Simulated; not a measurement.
# Mn2K2Li2, PBE: a self-consistent calculation at fixed positions

Program: an electronic-structure code (development build), plane waves with its own PAW datasets. The cell is a known structure type with other elements put in, at an estimated volume. It was generated, and needn't be a real material.

## Input

Lengths are in Å, energies in eV and positions fractional. Keys for the starting density, mixing and convergence are left out.

```yaml
crystal:
  lattice:
    - [4.651935, 0.0, 0.0]
    - [0.0, 4.651935, 0.0]
    - [0.0, 0.0, 6.704954]
  atoms:
    - { symbol: Mn, position: [0.0, 0.0, 0.0] }
    - { symbol: Mn, position: [0.5, 0.5, 0.0] }
    - { symbol: K, position: [0.0, 0.5, 0.7638] }
    - { symbol: K, position: [0.5, 0.0, 0.2362] }
    - { symbol: Li, position: [0.0, 0.0, 0.5] }
    - { symbol: Li, position: [0.5, 0.5, 0.5] }
kpoints:
  mp_grid: { grid: [4, 4, 3], shift: [0.5, 0.5, 0.5] }
magnetization:
  spin_polarized: false
scf:
  occupations: { method: fermi_dirac }
  lower_state_search: "off"
hamiltonian:
  pseudopotentials: { kind: paw }
  xc: pbe
basis:
  ecutwfc: 420
```

## Result

- Free energy: -11270.3908 eV per cell, -1878.3985 eV per atom (its zero depends on the PAW datasets)
- Energy extrapolated to zero smearing: -11270.1090 eV per cell
- Valence electrons: 54
- k-points at the start of the run: 6
- Spin: not polarised

Electrons near each atom are the smooth valence density's integral over a sphere (radii in Å: Mn 1.40, K 1.40, Li 1.40). The spheres may overlap, only waves up to 11 Å⁻¹ are summed, and the values aren't ionic charges.

| Atom | Electrons |
|---|---|
| Mn 1 | 14.01 |
| Mn 2 | 14.01 |
| K 3 | 8.05 |
| K 4 | 8.05 |
| Li 5 | 2.45 |
| Li 6 | 2.45 |

Long-wave Fourier components of the smooth valence density, as its integral over the cell times exp(-iG·r), in electrons:

| h k l | d, Å | Re | Im |
|---|---|---|---|
| 0 0 1 | 6.705 | 24.0 | 0.00 |
| 0 1 1 | 3.822 | 0.00 | -11.8 |
| 0 1 -1 | 3.822 | 0.00 | 11.8 |
| 1 0 1 | 3.822 | 0.00 | 11.8 |
| 1 0 -1 | 3.822 | 0.00 | -11.8 |
| 0 0 2 | 3.353 | 14.8 | 0.00 |
| 1 1 0 | 3.289 | 14.7 | 0.00 |
| 1 -1 0 | 3.289 | 14.7 | 0.00 |
| 1 1 1 | 2.953 | 16.2 | 0.00 |
| 1 1 -1 | 2.953 | 16.2 | 0.00 |
| 1 -1 1 | 2.953 | 16.2 | 0.00 |
| 1 -1 -1 | 2.953 | 16.2 | 0.00 |
| 0 1 2 | 2.720 | 0.00 | -1.49 |
| 0 1 -2 | 2.720 | 0.00 | 1.49 |

This state isn't known to be the ground state.
